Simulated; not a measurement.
# Sb4Cu2Pr2, PBE +U: a self-consistent calculation at fixed positions

Program: an electronic-structure code (development build), plane waves with its own PAW datasets. The cell matches entry 1526710 of the Crystallography Open Database, at 1.044 times its volume per atom.

## Input

Lengths are in Å, energies in eV and positions fractional. Keys for the starting density, mixing and convergence are left out.

```yaml
crystal:
  lattice:
    - [4.36727476, 0.0, 0.0]
    - [0.0, 4.36727476, 0.0]
    - [0.0, 0.0, 10.30959232]
  atoms:
    - { symbol: Sb, position: [0.25, 0.25, 0.6565], spin: 0.0 }
    - { symbol: Sb, position: [0.75, 0.75, 0.3435], spin: 0.0 }
    - { symbol: Cu, position: [0.75, 0.25, 0.0], spin: 1.0 }
    - { symbol: Cu, position: [0.25, 0.75, 0.0], spin: 1.0 }
    - { symbol: Pr, position: [0.25, 0.25, 0.2503], spin: 2.0 }
    - { symbol: Pr, position: [0.75, 0.75, 0.7497], spin: 2.0 }
    - { symbol: Sb, position: [0.75, 0.25, 0.5], spin: 0.0 }
    - { symbol: Sb, position: [0.25, 0.75, 0.5], spin: 0.0 }
kpoints:
  mp_grid: { grid: [4, 4, 2], shift: [0.5, 0.5, 0.0] }
magnetization:
  spin_polarized: true
scf:
  occupations: { method: fermi_dirac }
hamiltonian:
  pseudopotentials: { kind: paw }
  xc: pbe
  hubbard:
    projectors: all-electron-ortho-atomic
    sites:
      - { species: Cu, l: d, u_eff: 2.06 }
      - { species: Pr, l: f, u_eff: 3.61 }
basis:
  ecutwfc: 420
```

## Result

- Free energy: -53050.7070 eV per cell, -6631.3384 eV per atom (its zero depends on the PAW datasets)
- Energy extrapolated to zero smearing: -53050.6058 eV per cell
- Valence electrons: 124
- k-points at the start of the run: 16 (the crystal's symmetry wasn't imposed)
- Spin: collinear
- Total spin moment of the cell: about 4.6 μB

Electrons near each atom are the smooth valence density's integral over a sphere (radii in Å: Sb 1.40, Cu 1.40, Pr 1.40). The spheres may overlap, only waves up to 11 Å⁻¹ are summed, and the values aren't ionic charges. The spin moments are the program's own, from other spheres that don't overlap.

| Atom | Electrons | Spin moment, μB |
|---|---|---|
| Sb 1 | 13.44 | 0.02 |
| Sb 2 | 13.44 | 0.02 |
| Cu 3 | 18.10 | 0.00 |
| Cu 4 | 18.10 | 0.00 |
| Pr 5 | 10.41 | 2.10 |
| Pr 6 | 10.41 | 2.10 |
| Sb 7 | 13.50 | 0.01 |
| Sb 8 | 13.50 | 0.01 |

Long-wave Fourier components of the smooth valence density, as its integral over the cell times exp(-iG·r), in electrons:

| h k l | d, Å | Re | Im |
|---|---|---|---|
| 0 0 1 | 10.310 | -7.07 | 0.00 |
| 0 0 2 | 5.155 | 30.7 | 0.00 |
| 0 1 1 | 4.021 | 2.61 | 0.00 |
| 0 1 -1 | 4.021 | -2.61 | 0.00 |
| 1 0 1 | 4.021 | 2.60 | 0.00 |
| 1 0 -1 | 4.021 | -2.60 | 0.00 |
| 0 0 3 | 3.437 | 30.8 | 0.00 |
| 0 1 2 | 3.332 | -17.5 | 0.00 |
| 0 1 -2 | 3.332 | 17.5 | 0.00 |
| 1 0 2 | 3.332 | -17.5 | 0.01 |
| 1 0 -2 | 3.332 | 17.5 | -0.01 |
| 1 1 0 | 3.088 | 18.0 | 0.00 |
| 1 -1 0 | 3.088 | -18.0 | 0.00 |
| 1 1 1 | 2.958 | 21.1 | 0.00 |

This state isn't known to be the ground state. An open f shell has many self-consistent states, and a run often ends in a higher one.
